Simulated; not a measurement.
# Zr4Pd12, PBE: a self-consistent calculation at fixed positions

Program: an electronic-structure code (development build), plane waves with its own PAW datasets. The cell matches entry 1523504 of the Crystallography Open Database, at 0.979 times its volume per atom.

## Input

Lengths are in Å, energies in eV and positions fractional. Keys for the starting density, mixing and convergence are left out.

```yaml
crystal:
  lattice:
    - [2.786444, 4.826258, 0.0]
    - [-2.786444, 4.826258, 0.0]
    - [0.0, 0.0, 9.170638]
  atoms:
    - { symbol: Zr, position: [0.0, 0.0, 0.0] }
    - { symbol: Zr, position: [0.0, 0.0, 0.5] }
    - { symbol: Zr, position: [0.3333, 0.3334, 0.25] }
    - { symbol: Zr, position: [0.6666, 0.6667, 0.75] }
    - { symbol: Pd, position: [0.833, 0.833, 0.25] }
    - { symbol: Pd, position: [0.167, 0.666, 0.75] }
    - { symbol: Pd, position: [0.334, 0.833, 0.25] }
    - { symbol: Pd, position: [0.167, 0.167, 0.75] }
    - { symbol: Pd, position: [0.833, 0.334, 0.25] }
    - { symbol: Pd, position: [0.666, 0.167, 0.75] }
    - { symbol: Pd, position: [0.5, 0.5, 0.0] }
    - { symbol: Pd, position: [0.5, 0.0, 0.5] }
    - { symbol: Pd, position: [0.0, 0.5, 0.0] }
    - { symbol: Pd, position: [0.5, 0.5, 0.5] }
    - { symbol: Pd, position: [0.5, 0.0, 0.0] }
    - { symbol: Pd, position: [0.0, 0.5, 0.5] }
kpoints:
  mp_grid: { grid: [4, 4, 2], shift: [0.0, 0.0, 0.5] }
magnetization:
  spin_polarized: false
scf:
  occupations: { method: fermi_dirac }
  lower_state_search: "off"
hamiltonian:
  pseudopotentials: { kind: paw }
  xc: pbe
basis:
  ecutwfc: 420
```

## Result

- Free energy: -100422.3650 eV per cell, -6276.3978 eV per atom (its zero depends on the PAW datasets)
- Energy extrapolated to zero smearing: -100422.3203 eV per cell
- Valence electrons: 264
- k-points at the start of the run: 7
- Spin: not polarised

Electrons near each atom are the smooth valence density's integral over a sphere (radii in Å: Zr 1.40, Pd 1.40). The spheres may overlap, only waves up to 11 Å⁻¹ are summed, and the values aren't ionic charges.

| Atom | Electrons |
|---|---|
| Zr 1 | 10.15 |
| Zr 2 | 10.15 |
| Zr 3 | 10.15 |
| Zr 4 | 10.15 |
| Pd 5 | 17.52 |
| Pd 6 | 17.52 |
| Pd 7 | 17.52 |
| Pd 8 | 17.52 |
| Pd 9 | 17.52 |
| Pd 10 | 17.52 |
| Pd 11 | 17.52 |
| Pd 12 | 17.52 |
| Pd 13 | 17.52 |
| Pd 14 | 17.52 |
| Pd 15 | 17.52 |
| Pd 16 | 17.52 |

Long-wave Fourier components of the smooth valence density, as its integral over the cell times exp(-iG·r), in electrons:

| h k l | d, Å | Re | Im |
|---|---|---|---|
| 0 1 0 | 4.826 | -6.43 | 0.00 |
| 1 0 0 | 4.826 | -6.43 | 0.00 |
| 1 1 0 | 4.826 | -6.42 | 0.00 |
| 0 1 1 | 4.271 | 10.9 | 0.00 |
| 0 1 -1 | 4.271 | -10.9 | 0.00 |
| 1 0 1 | 4.271 | 10.9 | 0.00 |
| 1 0 -1 | 4.271 | -10.9 | 0.00 |
| 1 1 1 | 4.271 | -10.9 | 0.00 |
| 1 1 -1 | 4.271 | 10.9 | 0.00 |
| 0 1 2 | 3.324 | -17.8 | 0.00 |
| 0 1 -2 | 3.324 | -17.8 | 0.00 |
| 1 0 2 | 3.324 | -17.8 | 0.00 |
| 1 0 -2 | 3.324 | -17.8 | 0.00 |
| 1 1 2 | 3.324 | -17.8 | 0.00 |

This state isn't known to be the ground state.
